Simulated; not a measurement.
# Bi2In2O8Sb, PBE: a self-consistent calculation at fixed positions

Program: an electronic-structure code (development build), plane waves with its own PAW datasets. The cell is a crystal's, with a point defect. It was generated, and needn't be a real material.

## Input

Lengths are in Å, energies in eV and positions fractional. Keys for the starting density, mixing and convergence are left out.

```yaml
crystal:
  lattice:
    - [-0.066416, 5.08051, -0.007444]
    - [5.801751, -0.074223, 0.05543]
    - [-1.78064, 2.570708, -6.068796]
  atoms:
    - { symbol: Bi, position: [0.771194, 0.759674, 0.501235] }
    - { symbol: Bi, position: [0.246344, 0.244424, 0.491892] }
    - { symbol: In, position: [0.978793, 0.025939, 0.019696] }
    - { symbol: In, position: [0.499272, 0.498392, 0.98488] }
    - { symbol: O, position: [0.991195, 0.966621, 0.697562] }
    - { symbol: O, position: [0.188497, 0.528741, 0.315441] }
    - { symbol: O, position: [0.024285, 0.042097, 0.303167] }
    - { symbol: O, position: [0.82256, 0.454121, 0.698471] }
    - { symbol: O, position: [0.35376, 0.199353, 0.887615] }
    - { symbol: O, position: [0.718857, 0.332021, 0.120603] }
    - { symbol: O, position: [0.623597, 0.804852, 0.12861] }
    - { symbol: O, position: [0.304613, 0.668254, 0.862672] }
    - { symbol: Sb, position: [0.491515, 0.959068, 0.943539] }
kpoints:
  mp_grid: { grid: [4, 3, 3], shift: [0.5, 0.0, 0.5] }
magnetization:
  spin_polarized: false
scf:
  occupations: { method: fermi_dirac }
  lower_state_search: "off"
hamiltonian:
  pseudopotentials: { kind: paw }
  xc: pbe
basis:
  ecutwfc: 420
```

## Result

- Free energy: -47000.2637 eV per cell, -3615.4049 eV per atom (its zero depends on the PAW datasets)
- Energy extrapolated to zero smearing: -47000.2189 eV per cell
- Valence electrons: 119
- k-points at the start of the run: 18
- Spin: not polarised

Electrons near each atom are the smooth valence density's integral over a sphere (radii in Å: Bi 1.40, In 1.40, O 0.95, Sb 1.40). The spheres may overlap, only waves up to 11 Å⁻¹ are summed, and the values aren't ionic charges.

| Atom | Electrons |
|---|---|
| Bi 1 | 12.73 |
| Bi 2 | 12.67 |
| In 3 | 12.09 |
| In 4 | 12.55 |
| O 5 | 5.66 |
| O 6 | 5.59 |
| O 7 | 5.69 |
| O 8 | 5.66 |
| O 9 | 5.95 |
| O 10 | 5.64 |
| O 11 | 5.72 |
| O 12 | 5.75 |
| Sb 13 | 14.17 |

Long-wave Fourier components of the smooth valence density, as its integral over the cell times exp(-iG·r), in electrons:

| h k l | d, Å | Re | Im |
|---|---|---|---|
| 0 0 1 | 6.048 | 17.3 | 3.70 |
| 0 1 0 | 5.558 | 10.8 | 0.35 |
| 0 1 -1 | 4.840 | 10.3 | -0.88 |
| 1 0 1 | 4.687 | -22.3 | -4.27 |
| 1 0 0 | 4.679 | -4.65 | -0.25 |
| 1 -1 1 | 3.844 | -4.52 | 0.50 |
| 1 1 0 | 3.746 | -2.80 | -4.05 |
| 0 1 1 | 3.611 | 5.77 | 1.58 |
| 1 -1 0 | 3.433 | 25.9 | 4.81 |
| 1 1 1 | 3.369 | 25.3 | -7.06 |
| 1 0 2 | 3.162 | 7.49 | -8.71 |
| 1 0 -1 | 3.154 | -22.3 | 5.55 |
| 1 -1 2 | 3.084 | 16.9 | -2.56 |
| 0 1 -2 | 3.047 | 7.27 | -2.22 |

This state isn't known to be the ground state.
